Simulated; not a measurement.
# Sb2YbMg2, PBE: a self-consistent calculation at fixed positions

Program: an electronic-structure code (development build), plane waves with its own PAW datasets. The cell is strained, with displaced atoms. It was generated, and needn't be a real material.

## Input

Lengths are in Å, energies in eV and positions fractional. Keys for the starting density, mixing and convergence are left out.

```yaml
crystal:
  lattice:
    - [4.677424, -0.026335, -0.046218]
    - [-2.361519, 4.082953, -0.023294]
    - [-0.074943, -0.086882, 7.423217]
  atoms:
    - { symbol: Sb, position: [0.660573, 0.322228, 0.259654] }
    - { symbol: Sb, position: [0.331318, 0.618713, 0.751321] }
    - { symbol: Yb, position: [0.014418, 0.007238, 0.989695] }
    - { symbol: Mg, position: [0.601331, 0.278921, 0.651491] }
    - { symbol: Mg, position: [0.318827, 0.687184, 0.361975] }
kpoints:
  mp_grid: { grid: [5, 5, 3], shift: [0.5, 0.5, 0.5] }
magnetization:
  spin_polarized: false
scf:
  occupations: { method: fermi_dirac }
  lower_state_search: "off"
hamiltonian:
  pseudopotentials: { kind: paw }
  xc: pbe
basis:
  ecutwfc: 420
```

## Result

- Free energy: -30614.6435 eV per cell, -6122.9287 eV per atom (its zero depends on the PAW datasets)
- Energy extrapolated to zero smearing: -30614.6118 eV per cell
- Valence electrons: 74
- k-points at the start of the run: 38
- Spin: not polarised

Electrons near each atom are the smooth valence density's integral over a sphere (radii in Å: Sb 1.40, Yb 1.40, Mg 1.40). The spheres may overlap, only waves up to 11 Å⁻¹ are summed, and the values aren't ionic charges.

| Atom | Electrons |
|---|---|
| Sb 1 | 13.28 |
| Sb 2 | 13.32 |
| Yb 3 | 21.98 |
| Mg 4 | 8.97 |
| Mg 5 | 8.94 |

Long-wave Fourier components of the smooth valence density, as its integral over the cell times exp(-iG·r), in electrons:

| h k l | d, Å | Re | Im |
|---|---|---|---|
| 0 0 1 | 7.421 | 10.1 | 1.91 |
| 1 -1 0 | 4.075 | 1.71 | -0.76 |
| 0 1 0 | 4.069 | 1.51 | -3.81 |
| 1 0 0 | 4.035 | -2.11 | -4.49 |
| 0 0 2 | 3.710 | -6.45 | 4.16 |
| 0 1 -1 | 3.603 | 25.6 | 0.37 |
| 1 0 -1 | 3.588 | 15.1 | 0.54 |
| 1 -1 -1 | 3.581 | 32.3 | -5.26 |
| 1 -1 1 | 3.563 | 14.8 | 5.52 |
| 0 1 1 | 3.533 | 16.2 | -1.17 |
| 1 0 1 | 3.502 | 32.1 | -1.34 |
| 0 1 -2 | 2.774 | 37.7 | 2.15 |
| 1 0 -2 | 2.771 | 16.8 | -5.26 |
| 1 -1 -2 | 2.752 | 33.3 | -0.32 |

This state isn't known to be the ground state.
